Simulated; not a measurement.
# COH, r2SCAN: a self-consistent calculation at fixed positions

Program: an electronic-structure code (development build), plane waves with its own PAW datasets. The system is an isolated atom, molecule or cluster in a periodic box.

## Input

Lengths are in Å, energies in eV and positions fractional. Keys for the starting density, mixing and convergence are left out.

```yaml
crystal:
  lattice:
    - [9.982707, 0.0, 0.0]
    - [0.0, 8.988313, 0.0]
    - [0.0, 0.0, 8.739619]
  atoms:
    - { symbol: C, position: [0.483820549, 0.538228066, 0.530861229], spin: 1.0 }
    - { symbol: O, position: [0.409183666, 0.443585821, 0.469138771] }
    - { symbol: H, position: [0.590816334, 0.556414179, 0.493256307] }
kpoints:
  mp_grid: { grid: [1, 1, 1], shift: [0.0, 0.0, 0.0] }
magnetization:
  spin_polarized: true
scf:
  occupations: { method: fermi_dirac }
hamiltonian:
  pseudopotentials: { kind: paw }
  xc: r2scan
basis:
  ecutwfc: 500
```

## Result

- Free energy: -832.8511 eV per cell, -277.6170 eV per atom (its zero depends on the PAW datasets)
- Energy extrapolated to zero smearing: -832.8511 eV per cell
- Valence electrons: 11
- k-points at the start of the run: 1
- Spin: collinear
- Total spin moment of the cell: about 1.0 μB

Electrons near each atom are the smooth valence density's integral over a sphere (radii in Å: C 1.06, O 0.95, H 0.66). The spheres may overlap, only waves up to 11 Å⁻¹ are summed, and the values aren't ionic charges. The spin moments are the program's own, from other spheres that don't overlap.

| Atom | Electrons | Spin moment, μB |
|---|---|---|
| C 1 | 4.44 | 0.13 |
| O 2 | 5.80 | 0.18 |
| H 3 | 0.80 | 0.07 |

Long-wave Fourier components of the smooth valence density, as its integral over the cell times exp(-iG·r), in electrons:

| h k l | d, Å | Re | Im |
|---|---|---|---|
| 1 0 0 | 9.983 | -9.43 | -3.19 |
| 0 1 0 | 8.988 | -9.90 | -0.89 |
| 0 0 1 | 8.740 | -10.2 | -0.44 |
| 1 1 0 | 6.680 | 7.35 | 3.47 |
| 1 -1 0 | 6.680 | 9.65 | 2.27 |
| 1 0 1 | 6.576 | 8.26 | 3.24 |
| 1 0 -1 | 6.576 | 9.25 | 2.70 |
| 0 1 1 | 6.266 | 8.62 | 1.26 |
| 0 1 -1 | 6.266 | 9.79 | 0.46 |
| 1 1 1 | 5.307 | -5.86 | -3.28 |
| 1 1 -1 | 5.307 | -7.77 | -3.25 |
| 1 -1 1 | 5.307 | -9.04 | -2.55 |
| 1 -1 -1 | 5.307 | -8.94 | -1.61 |
| 2 0 0 | 4.991 | 5.64 | 4.89 |

This state isn't known to be the ground state.
